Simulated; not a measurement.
# Zr2H4Li, a composed functional: a self-consistent calculation at fixed positions

Program: an electronic-structure code (development build), plane waves with its own PAW datasets. The cell is a crystal's, with a point defect. It was generated, and needn't be a real material.

## Input

Lengths are in Å, energies in eV and positions fractional. Keys for the starting density, mixing and convergence are left out.

```yaml
crystal:
  lattice:
    - [0.187324, 3.609739, 4.550098]
    - [1.83649, -1.959569, 2.471455]
    - [1.910926, 2.090449, -2.426819]
  atoms:
    - { symbol: Zr, position: [0.994327, 0.93902, 0.965474] }
    - { symbol: Zr, position: [0.509251, 0.551208, 0.51635] }
    - { symbol: H, position: [0.371527, 0.871337, 0.138052] }
    - { symbol: H, position: [0.882322, 0.401749, 0.629975] }
    - { symbol: H, position: [0.128883, 0.609685, 0.339842] }
    - { symbol: H, position: [0.63233, 0.10974, 0.89938] }
    - { symbol: Li, position: [0.724692, 0.65055, 0.183453] }
kpoints:
  mp_grid: { grid: [3, 6, 6], shift: [0.5, 0.5, 0.5] }
magnetization:
  spin_polarized: false
scf:
  occupations: { method: fermi_dirac, width: 0.0172 }
  lower_state_search: "off"
hamiltonian:
  pseudopotentials: { kind: paw }
  xc: { exchange: b88, correlation: pbe }
basis:
  ecutwfc: 420
```

## Result

- Free energy: -8664.8170 eV per cell, -1237.8310 eV per atom (its zero depends on the PAW datasets)
- Energy extrapolated to zero smearing: -8664.8155 eV per cell
- Valence electrons: 31
- k-points at the start of the run: 54
- Spin: not polarised

Electrons near each atom are the smooth valence density's integral over a sphere (radii in Å: Zr 1.40, H 0.66, Li 1.40). The spheres may overlap, only waves up to 11 Å⁻¹ are summed, and the values aren't ionic charges.

| Atom | Electrons |
|---|---|
| Zr 1 | 10.09 |
| Zr 2 | 10.15 |
| H 3 | 0.66 |
| H 4 | 0.68 |
| H 5 | 0.65 |
| H 6 | 0.69 |
| Li 7 | 4.00 |

Long-wave Fourier components of the smooth valence density, as its integral over the cell times exp(-iG·r), in electrons:

| h k l | d, Å | Re | Im |
|---|---|---|---|
| 1 0 0 | 5.671 | -0.33 | 3.40 |
| 0 0 1 | 3.260 | 0.84 | 0.10 |
| 0 1 0 | 3.151 | -1.40 | 6.04 |
| 0 1 -1 | 3.107 | 10.3 | -0.70 |
| 1 1 -1 | 3.002 | 0.77 | 1.45 |
| 1 1 0 | 2.970 | 9.14 | -1.08 |
| 1 0 -1 | 2.888 | 9.51 | -0.34 |
| 2 0 0 | 2.836 | 9.02 | -0.81 |
| 1 0 1 | 2.769 | 9.47 | 1.57 |
| 1 -1 0 | 2.579 | 8.48 | -1.07 |
| 1 -1 1 | 2.512 | -0.14 | -2.68 |
| 2 1 -1 | 2.354 | 7.30 | 0.47 |
| 2 1 0 | 2.305 | 1.07 | 2.46 |
| 2 0 -1 | 2.193 | -0.12 | -2.14 |

This state isn't known to be the ground state.
